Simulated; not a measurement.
# CoTaBa2O6, r2SCAN: a self-consistent calculation at fixed positions

Program: an electronic-structure code (development build), plane waves with its own PAW datasets. The cell is a known structure type with other elements put in, at an estimated volume. It was generated, and needn't be a real material.

## Input

Lengths are in Å, energies in eV and positions fractional. Keys for the starting density, mixing and convergence are left out.

```yaml
crystal:
  lattice:
    - [0.0, 3.94132997, 3.94132997]
    - [3.94132997, 0.0, 3.94132997]
    - [3.94132997, 3.94132997, 0.0]
  symmetry: { detect: false, time_reversal: true }
  atoms:
    - { symbol: Co, position: [0.0, 0.0, 0.0], spin: 4.0 }
    - { symbol: Ta, position: [0.5, 0.5, 0.5] }
    - { symbol: Ba, position: [0.25, 0.25, 0.25] }
    - { symbol: Ba, position: [0.75, 0.75, 0.75] }
    - { symbol: O, position: [0.752452854, 0.247547146, 0.247547146] }
    - { symbol: O, position: [0.247547146, 0.752452854, 0.752452854] }
    - { symbol: O, position: [0.247547146, 0.752452854, 0.247547146] }
    - { symbol: O, position: [0.752452854, 0.247547146, 0.752452854] }
    - { symbol: O, position: [0.247547146, 0.247547146, 0.752452854] }
    - { symbol: O, position: [0.752452854, 0.752452854, 0.247547146] }
kpoints:
  mp_grid: { grid: [4, 4, 4], shift: [0.0, 0.0, 0.0] }
magnetization:
  spin_polarized: true
scf:
  occupations: { method: fermi_dirac }
hamiltonian:
  pseudopotentials: { kind: paw }
  xc: r2scan
basis:
  ecutwfc: 500
```

## Result

- Free energy: -30428.2769 eV per cell, -3042.8277 eV per atom (its zero depends on the PAW datasets)
- Energy extrapolated to zero smearing: -30428.2768 eV per cell
- Valence electrons: 86
- k-points at the start of the run: 36
- Spin: collinear, with every site's spin moment under 0.01 μB

Electrons near each atom are the smooth valence density's integral over a sphere (radii in Å: Co 1.39, Ta 1.40, Ba 1.40, O 0.95). The spheres may overlap, only waves up to 11 Å⁻¹ are summed, and the values aren't ionic charges.

| Atom | Electrons |
|---|---|
| Co 1 | 17.38 |
| Ta 2 | 11.91 |
| Ba 3 | 7.47 |
| Ba 4 | 7.47 |
| O 5 | 5.78 |
| O 6 | 5.78 |
| O 7 | 5.78 |
| O 8 | 5.78 |
| O 9 | 5.78 |
| O 10 | 5.78 |

Long-wave Fourier components of the smooth valence density, as its integral over the cell times exp(-iG·r), in electrons:

| h k l | d, Å | Re | Im |
|---|---|---|---|
| 0 0 1 | 4.551 | 5.85 | 0.00 |
| 0 1 0 | 4.551 | 5.85 | 0.00 |
| 1 0 0 | 4.551 | 5.85 | 0.00 |
| 1 1 1 | 4.551 | 5.85 | 0.00 |
| 0 1 1 | 3.941 | 22.1 | 0.00 |
| 1 0 1 | 3.941 | 22.1 | 0.00 |
| 1 1 0 | 3.941 | 22.1 | 0.00 |
| 0 1 -1 | 2.787 | 15.1 | 0.00 |
| 1 0 -1 | 2.787 | 15.1 | 0.00 |
| 1 1 2 | 2.787 | 15.1 | 0.00 |
| 1 2 1 | 2.787 | 15.1 | 0.00 |
| 1 -1 0 | 2.787 | 15.1 | 0.00 |
| 2 1 1 | 2.787 | 15.1 | 0.00 |
| 0 1 2 | 2.377 | 6.03 | 0.00 |

This state isn't known to be the ground state.
